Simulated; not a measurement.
# Ba3Si2Br2O5, r2SCAN: a self-consistent calculation at fixed positions

Program: an electronic-structure code (development build), plane waves with its own PAW datasets. The cell is a known structure type with other elements put in, at an estimated volume. It was generated, and needn't be a real material.

## Input

Lengths are in Å, energies in eV and positions fractional. Keys for the starting density, mixing and convergence are left out.

```yaml
crystal:
  lattice:
    - [0.0, 4.108433, 0.0]
    - [4.108433, 0.0, 0.0]
    - [2.054217, 2.054217, -12.483472]
  atoms:
    - { symbol: Ba, position: [0.5, 0.5, 0.0] }
    - { symbol: Ba, position: [0.3448, 0.3448, 0.3104] }
    - { symbol: Ba, position: [0.6552, 0.6552, 0.6896] }
    - { symbol: Si, position: [0.0794, 0.0794, 0.8412] }
    - { symbol: Si, position: [0.9206, 0.9206, 0.1588] }
    - { symbol: Br, position: [0.2048, 0.2048, 0.5904] }
    - { symbol: Br, position: [0.7952, 0.7952, 0.4096] }
    - { symbol: O, position: [0.5896, 0.0896, 0.8208] }
    - { symbol: O, position: [0.0896, 0.5896, 0.8208] }
    - { symbol: O, position: [0.4104, 0.9104, 0.1792] }
    - { symbol: O, position: [0.9104, 0.4104, 0.1792] }
    - { symbol: O, position: [0.0, 0.0, 0.0] }
kpoints:
  mp_grid: { grid: [5, 5, 2], shift: [0.5, 0.5, 0.5] }
magnetization:
  spin_polarized: false
scf:
  occupations: { method: fermi_dirac }
  lower_state_search: "off"
hamiltonian:
  pseudopotentials: { kind: paw }
  xc: r2scan
basis:
  ecutwfc: 500
```

## Result

- Free energy: -27614.1303 eV per cell, -2301.1775 eV per atom (its zero depends on the PAW datasets)
- Energy extrapolated to zero smearing: -27614.1118 eV per cell
- Valence electrons: 82
- k-points at the start of the run: 15
- Spin: not polarised

Electrons near each atom are the smooth valence density's integral over a sphere (radii in Å: Ba 1.40, Si 1.40, Br 1.40, O 0.95). The spheres may overlap, only waves up to 11 Å⁻¹ are summed, and the values aren't ionic charges.

| Atom | Electrons |
|---|---|
| Ba 1 | 7.34 |
| Ba 2 | 7.46 |
| Ba 3 | 7.46 |
| Si 4 | 3.46 |
| Si 5 | 3.46 |
| Br 6 | 6.21 |
| Br 7 | 6.21 |
| O 8 | 5.66 |
| O 9 | 5.66 |
| O 10 | 5.66 |
| O 11 | 5.66 |
| O 12 | 5.70 |

Long-wave Fourier components of the smooth valence density, as its integral over the cell times exp(-iG·r), in electrons:

| h k l | d, Å | Re | Im |
|---|---|---|---|
| 0 0 1 | 12.483 | 11.2 | 0.00 |
| 0 0 2 | 6.242 | -9.65 | 0.00 |
| 0 0 3 | 4.161 | -2.34 | 0.00 |
| 0 1 0 | 4.054 | -0.51 | 0.00 |
| 0 1 1 | 4.054 | -0.51 | 0.00 |
| 1 0 0 | 4.054 | -0.51 | 0.00 |
| 1 0 1 | 4.054 | -0.51 | 0.00 |
| 0 1 2 | 3.684 | 3.80 | 0.00 |
| 0 1 -1 | 3.684 | 3.80 | 0.00 |
| 1 0 2 | 3.684 | 3.80 | 0.00 |
| 1 0 -1 | 3.684 | 3.80 | 0.00 |
| 0 1 3 | 3.173 | 4.33 | 0.00 |
| 0 1 -2 | 3.173 | 4.33 | 0.00 |
| 1 0 3 | 3.173 | 4.33 | 0.00 |

This state isn't known to be the ground state.
